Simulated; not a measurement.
# Sr2Ni2O4, r2SCAN +U: a self-consistent calculation at fixed positions

Program: an electronic-structure code (development build), plane waves with its own PAW datasets. The cell matches entry 2002309 of the Crystallography Open Database, at 1.016 times its volume per atom.

## Input

Lengths are in Å, energies in eV and positions fractional. Keys for the starting density, mixing and convergence are left out.

```yaml
crystal:
  lattice:
    - [1.7999422, 8.22414248, 0.0]
    - [1.7999422, -8.22414248, 0.0]
    - [0.0, 0.0, -3.93564574]
  atoms:
    - { symbol: Sr, position: [0.331, 0.669, 0.75] }
    - { symbol: Sr, position: [0.669, 0.331, 0.25] }
    - { symbol: Ni, position: [0.061, 0.939, 0.75] }
    - { symbol: Ni, position: [0.939, 0.061, 0.25] }
    - { symbol: O, position: [0.945, 0.055, 0.75] }
    - { symbol: O, position: [0.055, 0.945, 0.25] }
    - { symbol: O, position: [0.181, 0.819, 0.75] }
    - { symbol: O, position: [0.819, 0.181, 0.25] }
  symmetry: { detect: false, time_reversal: true }
kpoints:
  mp_grid: { grid: [5, 5, 5], shift: [0.5, 0.5, 0.0] }
magnetization:
  spin_polarized: true
scf:
  occupations: { method: fermi_dirac, width: 0.0183 }
  lower_state_search: "off"
hamiltonian:
  pseudopotentials: { kind: paw }
  xc: r2scan
  hubbard:
    projectors: all-electron-ortho-atomic
    sites: [{ species: Ni, l: d, u: 5.05, j: 0.53 }]
basis:
  ecutwfc: 500
```

## Result

- Free energy: -21078.8769 eV per cell, -2634.8596 eV per atom (its zero depends on the PAW datasets)
- Energy extrapolated to zero smearing: -21078.8769 eV per cell
- Valence electrons: 80
- k-points at the start of the run: 63
- Spin: collinear
- Total spin moment of the cell: about 4.0 μB

Electrons near each atom are the smooth valence density's integral over a sphere (radii in Å: Sr 1.40, Ni 1.38, O 0.95). The spheres may overlap, only waves up to 11 Å⁻¹ are summed, and the values aren't ionic charges. The spin moments are the program's own, from other spheres that don't overlap.

| Atom | Electrons | Spin moment, μB |
|---|---|---|
| Sr 1 | 8.11 | 0.00 |
| Sr 2 | 8.11 | 0.00 |
| Ni 3 | 17.83 | 1.68 |
| Ni 4 | 17.83 | 1.68 |
| O 5 | 5.77 | 0.14 |
| O 6 | 5.77 | 0.14 |
| O 7 | 5.68 | 0.07 |
| O 8 | 5.68 | 0.07 |

Long-wave Fourier components of the smooth valence density, as its integral over the cell times exp(-iG·r), in electrons:

| h k l | d, Å | Re | Im |
|---|---|---|---|
| 1 -1 0 | 8.224 | 16.9 | 0.00 |
| 2 -2 0 | 4.112 | -4.28 | 0.00 |
| 1 -1 1 | 3.550 | 11.7 | 0.00 |
| 1 -1 -1 | 3.550 | -11.7 | 0.00 |
| 0 1 0 | 3.517 | 34.8 | 0.00 |
| 1 0 0 | 3.517 | 34.8 | 0.00 |
| 1 -2 0 | 3.009 | 16.1 | 0.00 |
| 2 -1 0 | 3.009 | 16.1 | 0.00 |
| 2 -2 1 | 2.843 | 16.5 | 0.00 |
| 2 -2 -1 | 2.843 | -16.5 | 0.00 |
| 3 -3 0 | 2.741 | -5.53 | 0.00 |
| 0 1 1 | 2.622 | -21.0 | 0.00 |
| 0 1 -1 | 2.622 | 21.0 | 0.00 |
| 1 0 1 | 2.622 | 21.0 | 0.00 |

This state isn't known to be the ground state.
